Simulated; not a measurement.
# Zr2O4Cu2, PBE +U: a self-consistent calculation at fixed positions

Program: an electronic-structure code (development build), plane waves with its own PAW datasets. The cell is a known structure type with other elements put in, then strained and with its atoms displaced. It was generated, and needn't be a real material.

## Input

Lengths are in Å, energies in eV and positions fractional. Keys for the starting density, mixing and convergence are left out.

```yaml
crystal:
  lattice:
    - [1.740678, 2.754137, -0.007121]
    - [-1.721792, 2.743233, -0.01648]
    - [0.030158, -0.043907, 10.748879]
  atoms:
    - { symbol: Zr, position: [0.999729, 0.00727, 0.005244] }
    - { symbol: Zr, position: [0.014984, 0.975443, 0.498183] }
    - { symbol: O, position: [0.362177, 0.315012, 0.101406] }
    - { symbol: O, position: [0.677905, 0.659252, 0.579776] }
    - { symbol: O, position: [0.331611, 0.333871, 0.418729] }
    - { symbol: O, position: [0.678163, 0.684212, 0.904163] }
    - { symbol: Cu, position: [0.324828, 0.324015, 0.24054] }
    - { symbol: Cu, position: [0.635239, 0.691749, 0.760894] }
kpoints:
  mp_grid: { grid: [6, 6, 2], shift: [0.0, 0.0, 0.0] }
magnetization:
  spin_polarized: true
scf:
  occupations: { method: fermi_dirac }
hamiltonian:
  pseudopotentials: { kind: paw }
  xc: pbe
  hubbard:
    projectors: all-electron-ortho-atomic
    sites: [{ species: Cu, l: d, u_eff: 2.64 }]
basis:
  ecutwfc: 420
```

## Result

- Free energy: -23888.9332 eV per cell, -2986.1166 eV per atom (its zero depends on the PAW datasets)
- Energy extrapolated to zero smearing: -23888.8703 eV per cell
- Valence electrons: 86
- k-points at the start of the run: 40
- Spin: collinear, with every site's spin moment under 0.01 μB

Electrons near each atom are the smooth valence density's integral over a sphere (radii in Å: Zr 1.40, O 0.95, Cu 1.40). The spheres may overlap, only waves up to 11 Å⁻¹ are summed, and the values aren't ionic charges.

| Atom | Electrons |
|---|---|
| Zr 1 | 10.38 |
| Zr 2 | 10.56 |
| O 3 | 6.12 |
| O 4 | 5.83 |
| O 5 | 5.85 |
| O 6 | 6.02 |
| Cu 7 | 20.19 |
| Cu 8 | 19.87 |

Long-wave Fourier components of the smooth valence density, as its integral over the cell times exp(-iG·r), in electrons:

| h k l | d, Å | Re | Im |
|---|---|---|---|
| 0 0 1 | 10.748 | 1.66 | -0.72 |
| 0 0 2 | 5.374 | -6.51 | -0.16 |
| 0 0 3 | 3.583 | -9.25 | -0.72 |
| 1 0 0 | 2.938 | -13.3 | -1.82 |
| 0 1 0 | 2.921 | -8.21 | 1.11 |
| 1 0 1 | 2.835 | -32.3 | -1.49 |
| 1 0 -1 | 2.834 | 29.7 | 3.40 |
| 0 1 -1 | 2.825 | 34.4 | -1.82 |
| 0 1 1 | 2.812 | -33.3 | 0.19 |
| 1 1 0 | 2.749 | -13.0 | -0.42 |
| 0 0 4 | 2.687 | 27.2 | -0.55 |
| 1 1 -1 | 2.668 | -31.4 | -1.41 |
| 1 1 1 | 2.658 | 29.5 | 0.73 |
| 1 0 2 | 2.579 | 18.2 | 1.92 |

This state isn't known to be the ground state.
